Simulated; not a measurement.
# Se4Y4, PBE: a self-consistent calculation at fixed positions

Program: an electronic-structure code (development build), plane waves with its own PAW datasets. The cell is strained, with displaced atoms. It was generated, and needn't be a real material.

## Input

Lengths are in Å, energies in eV and positions fractional. Keys for the starting density, mixing and convergence are left out.

```yaml
crystal:
  lattice:
    - [-2.854728, 2.723674, 5.569155]
    - [2.808065, -2.96063, 5.664301]
    - [3.085236, 3.095991, -0.070905]
  atoms:
    - { symbol: Se, position: [0.232741, 0.271202, 0.020727] }
    - { symbol: Se, position: [0.258051, 0.747117, 0.526272] }
    - { symbol: Se, position: [0.746901, 0.269488, 0.481207] }
    - { symbol: Se, position: [0.759591, 0.744342, 0.952541] }
    - { symbol: "Y", position: [0.003636, 0.986114, 0.974362] }
    - { symbol: "Y", position: [0.01501, 0.483105, 0.513347] }
    - { symbol: "Y", position: [0.520647, 0.99052, 0.510711] }
    - { symbol: "Y", position: [0.50349, 0.509787, 0.966114] }
kpoints:
  mp_grid: { grid: [3, 3, 4], shift: [0.0, 0.0, 0.5] }
magnetization:
  spin_polarized: false
scf:
  occupations: { method: fermi_dirac }
  lower_state_search: "off"
hamiltonian:
  pseudopotentials: { kind: paw }
  xc: pbe
basis:
  ecutwfc: 420
```

## Result

- Free energy: -37284.3361 eV per cell, -4660.5420 eV per atom (its zero depends on the PAW datasets)
- Energy extrapolated to zero smearing: -37284.2655 eV per cell
- Valence electrons: 108
- k-points at the start of the run: 18
- Spin: not polarised

Electrons near each atom are the smooth valence density's integral over a sphere (radii in Å: Se 1.40, Y 1.40). The spheres may overlap, only waves up to 11 Å⁻¹ are summed, and the values aren't ionic charges.

| Atom | Electrons |
|---|---|
| Se 1 | 15.19 |
| Se 2 | 15.23 |
| Se 3 | 15.20 |
| Se 4 | 15.26 |
| Y 5 | 8.90 |
| Y 6 | 8.96 |
| Y 7 | 8.89 |
| Y 8 | 8.93 |

Long-wave Fourier components of the smooth valence density, as its integral over the cell times exp(-iG·r), in electrons:

| h k l | d, Å | Re | Im |
|---|---|---|---|
| 0 1 0 | 6.601 | -4.52 | 1.17 |
| 1 0 0 | 6.455 | 1.47 | 0.39 |
| 1 1 0 | 5.613 | -0.10 | -0.88 |
| 0 0 1 | 4.369 | -0.65 | 6.72 |
| 1 -1 0 | 4.011 | -0.05 | 3.14 |
| 0 1 -1 | 3.682 | 8.52 | 1.14 |
| 1 0 -1 | 3.647 | 4.62 | -0.49 |
| 0 1 1 | 3.606 | -9.02 | 0.68 |
| 1 0 1 | 3.590 | 1.13 | -0.97 |
| 1 1 -1 | 3.506 | -22.5 | 1.75 |
| 1 2 0 | 3.423 | -0.52 | 2.75 |
| 1 1 1 | 3.392 | -22.7 | 1.66 |
| 2 1 0 | 3.361 | -2.09 | 0.20 |
| 0 2 0 | 3.301 | -22.6 | 6.90 |

This state isn't known to be the ground state.
